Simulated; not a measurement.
# Na8Hg2P4, PBE: a self-consistent calculation at fixed positions

Program: an electronic-structure code (development build), plane waves with its own PAW datasets. The cell is strained, with displaced atoms. It was generated, and needn't be a real material.

## Input

Lengths are in Å, energies in eV and positions fractional. Keys for the starting density, mixing and convergence are left out.

```yaml
crystal:
  lattice:
    - [7.520742, 4.302323, -0.127324]
    - [-2.546148, 4.370279, 0.037256]
    - [2.367535, 1.426505, 8.50711]
  atoms:
    - { symbol: Na, position: [0.287016, 0.526717, 0.629716] }
    - { symbol: Na, position: [0.801369, 0.025869, 0.627321] }
    - { symbol: Na, position: [0.200094, 0.975679, 0.374267] }
    - { symbol: Na, position: [0.693133, 0.484259, 0.387103] }
    - { symbol: Hg, position: [0.99477, 0.020202, 0.007529] }
    - { symbol: Hg, position: [0.495058, 0.476928, 0.003597] }
    - { symbol: P, position: [0.401378, 0.491964, 0.296318] }
    - { symbol: P, position: [0.912168, 0.987324, 0.275411] }
    - { symbol: P, position: [0.108134, 0.986137, 0.717427] }
    - { symbol: P, position: [0.603448, 0.498841, 0.683694] }
    - { symbol: Na, position: [0.097612, 0.474234, 0.202243] }
    - { symbol: Na, position: [0.588835, 0.994225, 0.217133] }
    - { symbol: Na, position: [0.391189, 0.976695, 0.809217] }
    - { symbol: Na, position: [0.903941, 0.498835, 0.794248] }
kpoints:
  mp_grid: { grid: [2, 4, 2], shift: [0.0, 0.0, 0.0] }
magnetization:
  spin_polarized: false
scf:
  occupations: { method: fermi_dirac }
  lower_state_search: "off"
hamiltonian:
  pseudopotentials: { kind: paw }
  xc: pbe
basis:
  ecutwfc: 420
```

## Result

- Free energy: -42545.3780 eV per cell, -3038.9556 eV per atom (its zero depends on the PAW datasets)
- Energy extrapolated to zero smearing: -42545.3737 eV per cell
- Valence electrons: 132
- k-points at the start of the run: 12
- Spin: not polarised

Electrons near each atom are the smooth valence density's integral over a sphere (radii in Å: Na 1.40, Hg 1.40, P 1.39). The spheres may overlap, only waves up to 11 Å⁻¹ are summed, and the values aren't ionic charges.

| Atom | Electrons |
|---|---|
| Na 1 | 8.31 |
| Na 2 | 8.26 |
| Na 3 | 8.28 |
| Na 4 | 8.34 |
| Hg 5 | 18.75 |
| Hg 6 | 18.57 |
| P 7 | 4.37 |
| P 8 | 4.53 |
| P 9 | 4.40 |
| P 10 | 4.28 |
| Na 11 | 8.27 |
| Na 12 | 8.26 |
| Na 13 | 8.26 |
| Na 14 | 8.25 |

Long-wave Fourier components of the smooth valence density, as its integral over the cell times exp(-iG·r), in electrons:

| h k l | d, Å | Re | Im |
|---|---|---|---|
| 0 0 1 | 8.546 | 18.0 | -1.13 |
| 1 0 0 | 8.279 | 0.63 | -1.59 |
| 1 0 1 | 7.082 | 1.03 | -0.56 |
| 1 0 -1 | 5.226 | 1.08 | -2.37 |
| 0 1 0 | 5.057 | 0.00 | -3.58 |
| 0 1 1 | 4.380 | -0.47 | -5.76 |
| 1 0 2 | 4.357 | -0.34 | -1.25 |
| 1 -1 0 | 4.339 | 22.3 | 1.32 |
| 0 1 -1 | 4.325 | 3.29 | -3.13 |
| 1 1 0 | 4.293 | 30.0 | -1.28 |
| 0 0 2 | 4.273 | -4.72 | -1.41 |
| 2 0 1 | 4.250 | 22.9 | 0.16 |
| 2 0 0 | 4.140 | 20.3 | 0.74 |
| 1 1 1 | 4.119 | 15.9 | 1.70 |

This state isn't known to be the ground state.
